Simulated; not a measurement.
# Ti4Ca2O8, a composed functional: a self-consistent calculation at fixed positions

Program: an electronic-structure code (development build), plane waves with its own PAW datasets. The cell matches entry 1008153 of the Crystallography Open Database, at 1.012 times its volume per atom.

## Input

Lengths are in Å, energies in eV and positions fractional. Keys for the starting density, mixing and convergence are left out.

```yaml
crystal:
  lattice:
    - [-4.88295442, 0.0, 1.57427214]
    - [0.0, -10.01590487, 0.0]
    - [4.88295442, 0.0, 1.57427214]
  atoms:
    - { symbol: Ti, position: [0.874, 0.935, 0.126] }
    - { symbol: Ti, position: [0.126, 0.065, 0.874] }
    - { symbol: Ti, position: [0.874, 0.565, 0.126] }
    - { symbol: Ti, position: [0.126, 0.435, 0.874] }
    - { symbol: Ca, position: [0.616, 0.75, 0.384] }
    - { symbol: Ca, position: [0.384, 0.25, 0.616] }
    - { symbol: O, position: [0.5, 0.0, 0.5] }
    - { symbol: O, position: [0.5, 0.5, 0.5] }
    - { symbol: O, position: [0.94, 0.75, 0.06] }
    - { symbol: O, position: [0.06, 0.25, 0.94] }
    - { symbol: O, position: [0.764, 0.1, 0.236] }
    - { symbol: O, position: [0.236, 0.9, 0.764] }
    - { symbol: O, position: [0.764, 0.4, 0.236] }
    - { symbol: O, position: [0.236, 0.6, 0.764] }
kpoints:
  mp_grid: { grid: [6, 2, 6], shift: [0.0, 0.5, 0.0] }
magnetization:
  spin_polarized: false
scf:
  occupations: { method: methfessel_paxton, width: 0.0424 }
  lower_state_search: "off"
hamiltonian:
  pseudopotentials: { kind: paw }
  xc: { exchange: pbe, correlation: pbe }
basis:
  ecutwfc: 420
```

## Result

- Free energy: -18193.0703 eV per cell, -1299.5050 eV per atom (its zero depends on the PAW datasets)
- Energy extrapolated to zero smearing: -18193.0699 eV per cell
- Valence electrons: 116
- k-points at the start of the run: 13
- Spin: not polarised

Electrons near each atom are the smooth valence density's integral over a sphere (radii in Å: Ti 1.40, Ca 1.40, O 0.95). The spheres may overlap, only waves up to 11 Å⁻¹ are summed, and the values aren't ionic charges.

| Atom | Electrons |
|---|---|
| Ti 1 | 11.59 |
| Ti 2 | 11.59 |
| Ti 3 | 11.59 |
| Ti 4 | 11.59 |
| Ca 5 | 8.63 |
| Ca 6 | 8.63 |
| O 7 | 5.73 |
| O 8 | 5.73 |
| O 9 | 5.75 |
| O 10 | 5.75 |
| O 11 | 5.75 |
| O 12 | 5.75 |
| O 13 | 5.75 |
| O 14 | 5.75 |

Long-wave Fourier components of the smooth valence density, as its integral over the cell times exp(-iG·r), in electrons:

| h k l | d, Å | Re | Im |
|---|---|---|---|
| 0 2 0 | 5.008 | 17.6 | 0.00 |
| 1 0 -1 | 4.883 | -1.39 | 0.00 |
| 1 1 -1 | 4.389 | -5.16 | 0.00 |
| 1 -1 -1 | 4.389 | 5.16 | 0.00 |
| 1 2 -1 | 3.496 | -5.00 | 0.00 |
| 1 -2 -1 | 3.496 | -5.00 | 0.00 |
| 0 0 1 | 2.997 | 13.1 | 0.00 |
| 1 0 0 | 2.997 | 13.1 | 0.00 |
| 0 1 1 | 2.871 | 8.03 | 0.00 |
| 0 1 -1 | 2.871 | -8.03 | 0.00 |
| 1 1 0 | 2.871 | -8.03 | 0.00 |
| 1 -1 0 | 2.871 | 8.03 | 0.00 |
| 1 3 -1 | 2.756 | -27.2 | 0.00 |
| 1 -3 -1 | 2.756 | 27.2 | 0.00 |

This state isn't known to be the ground state.
